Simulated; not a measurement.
# CeAu2In, a composed functional: a self-consistent calculation at fixed positions

Program: an electronic-structure code (development build), plane waves with its own PAW datasets. The cell matches entry 1510379 of the Crystallography Open Database, at 1.027 times its volume per atom.

## Input

Lengths are in Å, energies in eV and positions fractional. Keys for the starting density, mixing and convergence are left out.

```yaml
crystal:
  lattice:
    - [0.0, 3.577134, 3.577134]
    - [3.577134, 0.0, 3.577134]
    - [3.577134, 3.577134, 0.0]
  atoms:
    - { symbol: Ce, position: [0.0, 0.0, 0.0] }
    - { symbol: Au, position: [0.25, 0.25, 0.25] }
    - { symbol: Au, position: [0.75, 0.75, 0.75] }
    - { symbol: In, position: [0.5, 0.5, 0.5] }
kpoints:
  mp_grid: { grid: [3, 3, 3], shift: [0, 0, 0] }
magnetization:
  spin_polarized: false
scf:
  occupations: { method: fermi_dirac }
hamiltonian:
  pseudopotentials: { kind: paw }
  xc:
    exchange: hjs_pbesol
    correlation: pbesol
    exx: { coeff: 0.186, omega: 0.161 }
basis:
  ecutwfc: 420
```

## Result

The hybrid ran on the mesh above. Its free energy and density were then corrected to a 4×4×4 mesh, by adding the change that a PBEsol run showed between the two meshes.

- Free energy: -38122.9644 eV per cell, -9530.7411 eV per atom (its zero depends on the PAW datasets)
- Valence electrons: 63
- k-points at the start of the run: 4
- Spin: not polarised

Electrons near each atom are the smooth valence density's integral over a sphere (radii in Å: Ce 1.40, Au 1.40, In 1.40). The spheres may overlap, only waves up to 11 Å⁻¹ are summed, and the values aren't ionic charges.

| Atom | Electrons |
|---|---|
| Ce 1 | 9.21 |
| Au 2 | 17.85 |
| Au 3 | 17.85 |
| In 4 | 11.39 |

Long-wave Fourier components of the smooth valence density, as its integral over the cell times exp(-iG·r), in electrons:

| h k l | d, Å | Re | Im |
|---|---|---|---|
| 0 1 0 | 4.130 | -2.63 | 0.00 |
| 1 0 0 | 4.130 | -2.63 | 0.00 |
| 1 1 1 | 4.130 | -2.63 | 0.00 |
| 0 0 1 | 4.130 | -2.63 | 0.00 |
| 1 1 0 | 3.577 | -12.4 | 0.00 |
| 0 1 1 | 3.577 | -12.4 | 0.00 |
| 1 0 1 | 3.577 | -12.4 | 0.00 |
| 1 2 1 | 2.529 | 29.1 | 0.00 |
| 1 -1 0 | 2.529 | 29.1 | 0.00 |
| 2 1 1 | 2.529 | 29.1 | 0.00 |
| 0 1 -1 | 2.529 | 29.1 | 0.00 |
| 1 0 -1 | 2.529 | 29.1 | 0.00 |
| 1 1 2 | 2.529 | 29.1 | 0.00 |
| 0 2 1 | 2.157 | -3.31 | 0.00 |

This state isn't known to be the ground state.
